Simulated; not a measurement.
# Gd2Cl2Ti2, r2SCAN: a self-consistent calculation at fixed positions

Program: an electronic-structure code (development build), plane waves with its own PAW datasets. The cell is a known structure type with other elements put in, at an estimated volume. It was generated, and needn't be a real material.

## Input

Lengths are in Å, energies in eV and positions fractional. Keys for the starting density, mixing and convergence are left out.

```yaml
crystal:
  lattice:
    - [4.253135, 0.0, 0.0]
    - [0.0, 4.253135, 0.0]
    - [0.0, 0.0, 7.996022]
  atoms:
    - { symbol: Gd, position: [0.25, 0.25, 0.657] }
    - { symbol: Gd, position: [0.75, 0.75, 0.343] }
    - { symbol: Cl, position: [0.25, 0.25, 0.254] }
    - { symbol: Cl, position: [0.75, 0.75, 0.746] }
    - { symbol: Ti, position: [0.75, 0.25, 0.0] }
    - { symbol: Ti, position: [0.25, 0.75, 0.0] }
kpoints:
  mp_grid: { grid: [4, 4, 3], shift: [0.5, 0.5, 0.0] }
magnetization:
  spin_polarized: false
scf:
  occupations: { method: cold, width: 0.1671 }
hamiltonian:
  pseudopotentials: { kind: paw }
  xc: r2scan
basis:
  ecutwfc: 500
```

## Result

- Free energy: -25854.8586 eV per cell, -4309.1431 eV per atom (its zero depends on the PAW datasets)
- Energy extrapolated to zero smearing: -25854.9470 eV per cell
- Valence electrons: 74
- k-points at the start of the run: 24 (the crystal's symmetry wasn't imposed)
- Spin: not polarised

Electrons near each atom are the smooth valence density's integral over a sphere (radii in Å: Gd 1.40, Cl 1.28, Ti 1.40). The spheres may overlap, only waves up to 11 Å⁻¹ are summed, and the values aren't ionic charges.

| Atom | Electrons |
|---|---|
| Gd 1 | 15.86 |
| Gd 2 | 15.86 |
| Cl 3 | 6.23 |
| Cl 4 | 6.23 |
| Ti 5 | 10.63 |
| Ti 6 | 10.63 |

Long-wave Fourier components of the smooth valence density, as its integral over the cell times exp(-iG·r), in electrons:

| h k l | d, Å | Re | Im |
|---|---|---|---|
| 0 0 1 | 7.996 | 3.72 | 0.00 |
| 0 0 2 | 3.998 | -1.54 | 0.00 |
| 0 1 1 | 3.755 | 12.0 | 0.00 |
| 0 1 -1 | 3.755 | -12.0 | 0.00 |
| 1 0 1 | 3.755 | 12.0 | 0.00 |
| 1 0 -1 | 3.755 | -12.0 | 0.00 |
| 1 1 0 | 3.007 | -13.9 | 0.01 |
| 1 -1 0 | 3.007 | 13.9 | 0.01 |
| 0 1 2 | 2.913 | -18.4 | 0.01 |
| 0 1 -2 | 2.913 | 18.4 | -0.01 |
| 1 0 2 | 2.913 | -18.4 | 0.00 |
| 1 0 -2 | 2.913 | 18.4 | 0.00 |
| 1 1 1 | 2.815 | 24.7 | -0.02 |
| 1 1 -1 | 2.815 | 24.7 | -0.02 |

A later search on this cell and these settings reached a state 1.4 meV per atom lower, so the state above isn't the ground state.
